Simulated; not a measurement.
# Fe2Nb2O8, a composed functional: a self-consistent calculation at fixed positions

Program: an electronic-structure code (development build), plane waves with its own PAW datasets. The cell is strained, with displaced atoms. It was generated, and needn't be a real material.

## Input

Lengths are in Å, energies in eV and positions fractional. Keys for the starting density, mixing and convergence are left out.

```yaml
crystal:
  lattice:
    - [4.752187, -0.006992, 0.010113]
    - [-0.007853, 5.41742, 0.03588]
    - [0.004767, 0.02968, 4.725258]
  atoms:
    - { symbol: Fe, position: [0.233703, 0.638178, 0.483111] }
    - { symbol: Fe, position: [0.771245, 0.333836, 0.52371] }
    - { symbol: Nb, position: [0.258019, 0.168658, 0.007031] }
    - { symbol: Nb, position: [0.748576, 0.804508, 0.999702] }
    - { symbol: O, position: [0.909195, 0.102955, 0.751289] }
    - { symbol: O, position: [0.576692, 0.123722, 0.202142] }
    - { symbol: O, position: [0.054107, 0.879146, 0.23086] }
    - { symbol: O, position: [0.417518, 0.888467, 0.773847] }
    - { symbol: O, position: [0.401938, 0.409575, 0.750698] }
    - { symbol: O, position: [0.067134, 0.386341, 0.251577] }
    - { symbol: O, position: [0.561368, 0.594142, 0.250925] }
    - { symbol: O, position: [0.90314, 0.622382, 0.724719] }
kpoints:
  mp_grid: { grid: [4, 4, 4], shift: [0.0, 0.5, 0.0] }
magnetization:
  spin_polarized: false
scf:
  occupations: { method: methfessel_paxton, width: 0.0719 }
  lower_state_search: "off"
hamiltonian:
  pseudopotentials: { kind: paw }
  xc:
    exchange: { pbe: { weight: 1.0, kappa: 0.799, mu: 0.2407 } }
    correlation: pbe
basis:
  ecutwfc: 420
```

## Result

- Free energy: -22661.0461 eV per cell, -1888.4205 eV per atom (its zero depends on the PAW datasets)
- Energy extrapolated to zero smearing: -22661.0452 eV per cell
- Valence electrons: 106
- k-points at the start of the run: 32
- Spin: not polarised

Electrons near each atom are the smooth valence density's integral over a sphere (radii in Å: Fe 1.40, Nb 1.40, O 0.95). The spheres may overlap, only waves up to 11 Å⁻¹ are summed, and the values aren't ionic charges.

| Atom | Electrons |
|---|---|
| Fe 1 | 16.47 |
| Fe 2 | 16.44 |
| Nb 3 | 12.48 |
| Nb 4 | 12.64 |
| O 5 | 5.78 |
| O 6 | 5.83 |
| O 7 | 5.83 |
| O 8 | 5.77 |
| O 9 | 5.75 |
| O 10 | 5.78 |
| O 11 | 5.77 |
| O 12 | 5.84 |

Long-wave Fourier components of the smooth valence density, as its integral over the cell times exp(-iG·r), in electrons:

| h k l | d, Å | Re | Im |
|---|---|---|---|
| 0 1 0 | 5.417 | -8.52 | -0.20 |
| 1 0 0 | 4.752 | 2.69 | 0.66 |
| 0 0 1 | 4.725 | -5.86 | 0.37 |
| 0 1 1 | 3.584 | 24.1 | 1.74 |
| 1 -1 0 | 3.578 | -6.41 | 1.35 |
| 1 1 0 | 3.567 | 5.04 | 1.94 |
| 0 1 -1 | 3.538 | 22.0 | 0.35 |
| 1 0 1 | 3.356 | -8.39 | -0.54 |
| 1 0 -1 | 3.345 | -2.06 | 0.19 |
| 1 1 1 | 2.862 | -24.9 | -1.16 |
| 1 -1 -1 | 2.861 | 28.8 | -2.86 |
| 1 -1 1 | 2.844 | 28.7 | -3.70 |
| 1 1 -1 | 2.832 | -29.1 | -1.17 |
| 0 2 0 | 2.708 | -8.57 | -2.56 |

This state isn't known to be the ground state.
